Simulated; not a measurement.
# OsB2, a composed functional: a self-consistent calculation at fixed positions

Program: an electronic-structure code (development build), plane waves with its own PAW datasets. The cell is a known structure type with other elements put in, then strained and with its atoms displaced. It was generated, and needn't be a real material.

## Input

Lengths are in Å, energies in eV and positions fractional. Keys for the starting density, mixing and convergence are left out.

```yaml
crystal:
  lattice:
    - [0.05177, 2.67434, 0.054507]
    - [2.656352, 0.05177, -0.020979]
    - [1.379795, 1.296194, -2.993207]
  atoms:
    - { symbol: Os, position: [0.989498, 0.046311, 0.026384] }
    - { symbol: B, position: [0.375125, 0.491994, 0.205084] }
    - { symbol: B, position: [0.674024, 0.637657, 0.637678] }
kpoints:
  mp_grid: { grid: [7, 7, 6], shift: [0.0, 0.0, 0.0] }
magnetization:
  spin_polarized: false
scf:
  occupations: { method: gaussian, width: 0.2132 }
  lower_state_search: "off"
hamiltonian:
  pseudopotentials: { kind: paw }
  xc: { exchange: { rpw86: 0.51, b88: 0.49 }, correlation: vwn5 }
basis:
  ecutwfc: 420
```

## Result

- Free energy: -11847.4087 eV per cell, -3949.1362 eV per atom (its zero depends on the PAW datasets)
- Energy extrapolated to zero smearing: -11847.4043 eV per cell
- Valence electrons: 22
- k-points at the start of the run: 148
- Spin: not polarised

Electrons near each atom are the smooth valence density's integral over a sphere (radii in Å: Os 1.40, B 1.15). The spheres may overlap, only waves up to 11 Å⁻¹ are summed, and the values aren't ionic charges.

| Atom | Electrons |
|---|---|
| Os 1 | 16.86 |
| B 2 | 4.52 |
| B 3 | 4.04 |

Long-wave Fourier components of the smooth valence density, as the integral over the cell of the density times exp(-iG·r), in electrons:

| h k l | d, Å | Re | Im |
|---|---|---|---|
| 0 0 1 | 3.008 | 8.44 | -1.90 |
| 1 0 0 | 2.481 | 6.11 | 0.67 |
| 0 1 1 | 2.445 | 6.00 | -3.24 |
| 0 1 0 | 2.413 | 5.11 | -1.30 |
| 1 0 1 | 2.403 | 5.73 | -1.17 |
| 1 1 1 | 1.921 | 5.47 | -1.92 |
| 1 -1 0 | 1.847 | 4.90 | 1.77 |
| 1 0 -1 | 1.638 | 3.40 | 0.42 |
| 1 1 0 | 1.633 | 3.34 | -0.75 |
| 0 1 2 | 1.614 | 2.83 | -1.47 |
| 1 1 2 | 1.606 | 2.45 | -1.77 |
| 1 -1 -1 | 1.604 | 2.41 | 1.65 |
| 0 1 -1 | 1.587 | 2.92 | -0.54 |
| 1 0 2 | 1.571 | 2.82 | -0.51 |

This state isn't known to be the ground state.
